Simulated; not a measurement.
# Pt2Bi4, HSE06: a self-consistent calculation at fixed positions

Program: an electronic-structure code (development build), plane waves with its own PAW datasets. The cell is a known structure type with other elements put in, at an estimated volume. It was generated, and needn't be a real material.

## Input

Lengths are in Å, energies in eV and positions fractional. Keys for the starting density, mixing and convergence are left out.

```yaml
crystal:
  lattice:
    - [0.0, 0.0, 5.75401]
    - [3.526851, -3.526851, 2.877005]
    - [3.526851, 3.526851, -2.877005]
  atoms:
    - { symbol: Pt, position: [0.25, 0.0, 0.0] }
    - { symbol: Pt, position: [0.75, 0.0, 0.0] }
    - { symbol: Bi, position: [0.6608, 0.5, 0.8216] }
    - { symbol: Bi, position: [0.1608, 0.1784, 0.5] }
    - { symbol: Bi, position: [0.3392, 0.5, 0.1784] }
    - { symbol: Bi, position: [0.8392, 0.8216, 0.5] }
kpoints:
  mp_grid: { grid: [3, 2, 2], shift: [0, 0, 0] }
magnetization:
  spin_polarized: false
scf:
  occupations: { method: cold, width: 0.0174 }
hamiltonian:
  pseudopotentials: { kind: paw }
  xc: hse06
basis:
  ecutwfc: 420
```

## Result

The hybrid ran on the mesh above. Its free energy and density were then corrected to a 4×4×4 mesh, by adding the change that a PBE run showed between the two meshes.

- Free energy: -74652.4531 eV per cell, -12442.0755 eV per atom (its zero depends on the PAW datasets)
- Valence electrons: 96
- k-points at the start of the run: 6
- Spin: not polarised

Electrons near each atom are the smooth valence density's integral over a sphere (radii in Å: Pt 1.40, Bi 1.40). The spheres may overlap, only waves up to 11 Å⁻¹ are summed, and the values aren't ionic charges.

| Atom | Electrons |
|---|---|
| Pt 1 | 16.98 |
| Pt 2 | 16.98 |
| Bi 3 | 12.77 |
| Bi 4 | 12.77 |
| Bi 5 | 12.77 |
| Bi 6 | 12.77 |

Long-wave Fourier components of the smooth valence density, as its integral over the cell times exp(-iG·r), in electrons:

| h k l | d, Å | Re | Im |
|---|---|---|---|
| 0 0 1 | 4.988 | 16.8 | 0.00 |
| 0 1 0 | 4.988 | 16.8 | 0.00 |
| 0 1 -1 | 3.527 | 8.94 | 0.00 |
| 0 1 1 | 3.527 | 8.94 | 0.00 |
| 2 1 -1 | 2.877 | 9.09 | 0.00 |
| 1 0 1 | 2.766 | -21.9 | 0.00 |
| 1 0 -2 | 2.766 | 21.9 | 0.00 |
| 1 1 1 | 2.766 | 21.9 | 0.00 |
| 1 1 -2 | 2.766 | -21.9 | 0.00 |
| 1 2 -1 | 2.766 | 21.9 | 0.00 |
| 1 -1 0 | 2.766 | 21.9 | 0.00 |
| 1 2 0 | 2.766 | -21.9 | 0.00 |
| 1 -1 -1 | 2.766 | -21.9 | 0.00 |
| 0 0 2 | 2.494 | 22.5 | 0.00 |

This state isn't known to be the ground state.
